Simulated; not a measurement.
# Dy2Au4, PBE +U: a self-consistent calculation at fixed positions

Program: an electronic-structure code (development build), plane waves with its own PAW datasets. The cell matches entry 1510389 of the Crystallography Open Database, at 1.001 times its volume per atom.

## Input

Lengths are in Å, energies in eV and positions fractional. Keys for the starting density, mixing and convergence are left out.

```yaml
crystal:
  lattice:
    - [-3.68349232, 3.68349232, 8.94562421]
    - [1.84174616, -1.84174616, 4.47281211]
    - [1.84174616, 1.84174616, -4.47281211]
  atoms:
    - { symbol: Dy, position: [0.0, 0.0, 0.0] }
    - { symbol: Dy, position: [0.5, 0.0, 0.0] }
    - { symbol: Au, position: [0.165, 0.33, 0.0] }
    - { symbol: Au, position: [0.665, 0.33, 0.0] }
    - { symbol: Au, position: [0.335, 0.67, 0.0] }
    - { symbol: Au, position: [0.835, 0.67, 0.0] }
kpoints:
  mp_grid: { grid: [3, 5, 7], shift: [0.5, 0.5, 0.5] }
magnetization:
  spin_polarized: true
scf:
  occupations: { method: cold, width: 0.0178 }
hamiltonian:
  pseudopotentials: { kind: paw }
  xc: pbe
  hubbard:
    projectors: all-electron-ortho-atomic
    sites: [{ species: Dy, l: f, u: 5.23, j: 0.49 }]
basis:
  ecutwfc: 420
```

## Result

- Free energy: -73812.1890 eV per cell, -12302.0315 eV per atom (its zero depends on the PAW datasets)
- Energy extrapolated to zero smearing: -73812.1890 eV per cell
- Valence electrons: 116
- k-points at the start of the run: 53
- Spin: collinear
- Total spin moment of the cell: about 10.2 μB

Electrons near each atom are the smooth valence density's integral over a sphere (radii in Å: Dy 1.40, Au 1.40). The spheres may overlap, only waves up to 11 Å⁻¹ are summed, and the values aren't ionic charges. The spin moments are the program's own, from other spheres that don't overlap.

| Atom | Electrons | Spin moment, μB |
|---|---|---|
| Dy 1 | 17.79 | 5.02 |
| Dy 2 | 17.79 | 5.02 |
| Au 3 | 17.90 | -0.01 |
| Au 4 | 17.90 | -0.01 |
| Au 5 | 17.90 | -0.01 |
| Au 6 | 17.90 | -0.01 |

Long-wave Fourier components of the smooth valence density, as its integral over the cell times exp(-iG·r), in electrons:

| h k l | d, Å | Re | Im |
|---|---|---|---|
| 2 1 -1 | 4.473 | -1.10 | 0.00 |
| 0 1 -1 | 3.406 | 2.15 | 0.00 |
| 2 0 -1 | 3.406 | 2.14 | 0.00 |
| 0 1 0 | 3.406 | 2.14 | 0.00 |
| 2 0 0 | 3.406 | 2.15 | 0.00 |
| 0 0 1 | 2.605 | 62.9 | 0.00 |
| 2 -1 0 | 2.605 | 62.9 | 0.00 |
| 2 2 -2 | 2.318 | 55.0 | 0.00 |
| 4 1 -2 | 2.318 | 55.0 | 0.00 |
| 2 2 -1 | 2.318 | 55.0 | 0.00 |
| 4 1 -1 | 2.318 | 55.0 | 0.00 |
| 2 1 -2 | 2.251 | 1.50 | 0.00 |
| 0 2 -1 | 2.251 | 1.51 | 0.00 |
| 4 0 -1 | 2.251 | 1.49 | 0.00 |

This state isn't known to be the ground state. An open f shell has many self-consistent states, and a run often ends in a higher one.
